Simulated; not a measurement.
# TbRh2Si2, PBE: a self-consistent calculation at fixed positions

Program: an electronic-structure code (development build), plane waves with its own PAW datasets. The cell matches entry 1538568 of the Crystallography Open Database, at 1.035 times its volume per atom.

## Input

Lengths are in Å, energies in eV and positions fractional. Keys for the starting density, mixing and convergence are left out.

```yaml
crystal:
  lattice:
    - [0.0, 4.077022, 0.0]
    - [4.077022, 0.0, 0.0]
    - [2.038511, 2.038511, -5.033048]
  atoms:
    - { symbol: Tb, position: [0.0, 0.0, 0.0] }
    - { symbol: Rh, position: [0.75, 0.25, 0.5] }
    - { symbol: Rh, position: [0.25, 0.75, 0.5] }
    - { symbol: Si, position: [0.38, 0.38, 0.24] }
    - { symbol: Si, position: [0.62, 0.62, 0.76] }
kpoints:
  mp_grid: { grid: [5, 5, 4], shift: [0.0, 0.0, 0.5] }
magnetization:
  spin_polarized: false
scf:
  occupations: { method: fermi_dirac }
  lower_state_search: "off"
hamiltonian:
  pseudopotentials: { kind: paw }
  xc: pbe
basis:
  ecutwfc: 420
```

## Result

- Free energy: -24021.4914 eV per cell, -4804.2983 eV per atom (its zero depends on the PAW datasets)
- Energy extrapolated to zero smearing: -24021.0581 eV per cell
- Valence electrons: 61
- k-points at the start of the run: 30
- Spin: not polarised

Electrons near each atom are the smooth valence density's integral over a sphere (radii in Å: Tb 1.40, Rh 1.40, Si 1.40). The spheres may overlap, only waves up to 11 Å⁻¹ are summed, and the values aren't ionic charges.

| Atom | Electrons |
|---|---|
| Tb 1 | 16.87 |
| Rh 2 | 16.51 |
| Rh 3 | 16.51 |
| Si 4 | 3.82 |
| Si 5 | 3.82 |

Long-wave Fourier components of the smooth valence density, as its integral over the cell times exp(-iG·r), in electrons:

| h k l | d, Å | Re | Im |
|---|---|---|---|
| 0 0 1 | 5.033 | -12.8 | 0.00 |
| 0 1 0 | 3.779 | 10.9 | 0.00 |
| 0 1 1 | 3.779 | 10.9 | 0.00 |
| 1 0 0 | 3.779 | 10.9 | 0.00 |
| 1 0 1 | 3.779 | 10.9 | 0.00 |
| 1 1 1 | 2.883 | -7.54 | 0.00 |
| 1 -1 0 | 2.883 | -7.54 | 0.00 |
| 0 1 2 | 2.591 | 11.1 | 0.00 |
| 0 1 -1 | 2.591 | 11.1 | 0.00 |
| 1 0 2 | 2.591 | 11.1 | 0.00 |
| 1 0 -1 | 2.591 | 11.1 | 0.00 |
| 0 0 2 | 2.517 | 26.8 | 0.00 |
| 1 1 0 | 2.502 | 27.9 | 0.00 |
| 1 1 2 | 2.502 | 27.9 | 0.00 |

This state isn't known to be the ground state.
